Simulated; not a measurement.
# ZrRh, PBE0: a self-consistent calculation at fixed positions

Program: an electronic-structure code (development build), plane waves with its own PAW datasets. The cell matches entry 1523941 of the Crystallography Open Database, at 1.081 times its volume per atom.

## Input

Lengths are in Å, energies in eV and positions fractional. Keys for the starting density, mixing and convergence are left out.

```yaml
crystal:
  lattice:
    - [3.341179, 0.0, 0.0]
    - [0.0, 3.341179, 0.0]
    - [0.0, 0.0, 3.341179]
  atoms:
    - { symbol: Zr, position: [0.5, 0.5, 0.5] }
    - { symbol: Rh, position: [0.0, 0.0, 0.0] }
kpoints:
  mp_grid: { grid: [4, 4, 4], shift: [0, 0, 0] }
magnetization:
  spin_polarized: false
scf:
  occupations: { method: fermi_dirac }
hamiltonian:
  pseudopotentials: { kind: paw }
  xc: pbe0
basis:
  ecutwfc: 420
```

## Result

The hybrid ran on the mesh above. Its free energy and density were then corrected to a 5×5×5 mesh, by adding the change that a PBE run showed between the two meshes.

- Free energy: -10591.5884 eV per cell, -5295.7942 eV per atom (its zero depends on the PAW datasets)
- Valence electrons: 29
- k-points at the start of the run: 10
- Spin: not polarised

Electrons near each atom are the smooth valence density's integral over a sphere (radii in Å: Zr 1.40, Rh 1.40). The spheres may overlap, only waves up to 11 Å⁻¹ are summed, and the values aren't ionic charges.

| Atom | Electrons |
|---|---|
| Zr 1 | 9.92 |
| Rh 2 | 16.33 |

Long-wave Fourier components of the smooth valence density, as its integral over the cell times exp(-iG·r), in electrons:

| h k l | d, Å | Re | Im |
|---|---|---|---|
| 0 0 1 | 3.341 | 5.13 | 0.00 |
| 0 1 0 | 3.341 | 5.13 | 0.00 |
| 1 0 0 | 3.341 | 5.13 | 0.00 |
| 0 1 1 | 2.363 | 12.6 | 0.00 |
| 0 1 -1 | 2.363 | 12.6 | 0.00 |
| 1 0 1 | 2.363 | 12.6 | 0.00 |
| 1 0 -1 | 2.363 | 12.6 | 0.00 |
| 1 1 0 | 2.363 | 12.6 | 0.00 |
| 1 -1 0 | 2.363 | 12.6 | 0.00 |
| 1 1 1 | 1.929 | 3.26 | 0.00 |
| 1 1 -1 | 1.929 | 3.26 | 0.00 |
| 1 -1 1 | 1.929 | 3.26 | 0.00 |
| 1 -1 -1 | 1.929 | 3.26 | 0.00 |
| 0 0 2 | 1.671 | 6.84 | 0.00 |

This state isn't known to be the ground state.
